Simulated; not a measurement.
# Li2Yb2C8, a composed functional: a self-consistent calculation at fixed positions

Program: an electronic-structure code (development build), plane waves with its own PAW datasets. The cell is a known structure type with other elements put in, at an estimated volume. It was generated, and needn't be a real material.

## Input

Lengths are in Å, energies in eV and positions fractional. Keys for the starting density, mixing and convergence are left out.

```yaml
crystal:
  lattice:
    - [0.0, 4.751169, 0.0]
    - [4.751169, 0.0, 0.0]
    - [2.375585, 2.375585, -4.899716]
  atoms:
    - { symbol: Li, position: [0.375, 0.125, 0.75] }
    - { symbol: Li, position: [0.625, 0.875, 0.25] }
    - { symbol: Yb, position: [0.875, 0.625, 0.75] }
    - { symbol: Yb, position: [0.125, 0.375, 0.25] }
    - { symbol: C, position: [0.8725, 0.673, 0.0872] }
    - { symbol: C, position: [0.173, 0.0403, 0.5872] }
    - { symbol: C, position: [0.5403, 0.2398, 0.0872] }
    - { symbol: C, position: [0.7398, 0.3725, 0.5872] }
    - { symbol: C, position: [0.1275, 0.327, 0.9128] }
    - { symbol: C, position: [0.827, 0.9597, 0.4128] }
    - { symbol: C, position: [0.4597, 0.7602, 0.9128] }
    - { symbol: C, position: [0.2602, 0.6275, 0.4128] }
kpoints:
  mp_grid: { grid: [4, 4, 4], shift: [0.0, 0.0, 0.0] }
magnetization:
  spin_polarized: false
scf:
  occupations: { method: fermi_dirac, width: 0.1388 }
  lower_state_search: standard
hamiltonian:
  pseudopotentials: { kind: paw }
  xc: { exchange: r2scan, correlation: pbe }
basis:
  ecutwfc: 500
```

## Result

- Free energy: -29993.1628 eV per cell, -2499.4302 eV per atom (its zero depends on the PAW datasets)
- Energy extrapolated to zero smearing: -29992.9699 eV per cell
- Valence electrons: 86
- k-points at the start of the run: 14
- Spin: not polarised

Electrons near each atom are the smooth valence density's integral over a sphere (radii in Å: Li 1.40, Yb 1.40, C 1.06). The spheres may overlap, only waves up to 11 Å⁻¹ are summed, and the values aren't ionic charges.

| Atom | Electrons |
|---|---|
| Li 1 | 5.11 |
| Li 2 | 5.11 |
| Yb 3 | 23.76 |
| Yb 4 | 23.76 |
| C 5 | 3.55 |
| C 6 | 3.55 |
| C 7 | 3.55 |
| C 8 | 3.55 |
| C 9 | 3.55 |
| C 10 | 3.55 |
| C 11 | 3.55 |
| C 12 | 3.55 |

Long-wave Fourier components of the smooth valence density, as its integral over the cell times exp(-iG·r), in electrons:

| h k l | d, Å | Re | Im |
|---|---|---|---|
| 0 1 0 | 4.275 | -25.1 | 0.00 |
| 1 0 0 | 4.275 | 25.1 | 0.00 |
| 0 1 1 | 4.275 | -25.1 | 0.00 |
| 1 0 1 | 4.275 | -25.1 | 0.00 |
| 1 1 0 | 2.771 | -34.0 | 0.00 |
| 1 1 2 | 2.771 | 34.0 | 0.00 |
| 1 -1 1 | 2.771 | 34.0 | 0.00 |
| 1 -1 -1 | 2.771 | -34.0 | 0.00 |
| 0 1 -1 | 2.692 | 15.1 | 0.00 |
| 1 0 -1 | 2.692 | 15.1 | 0.00 |
| 0 1 2 | 2.692 | 15.1 | 0.00 |
| 1 0 2 | 2.692 | -15.1 | 0.00 |
| 0 0 2 | 2.450 | -25.5 | 0.00 |
| 0 2 1 | 2.376 | 21.8 | 0.00 |

This state isn't known to be the ground state.
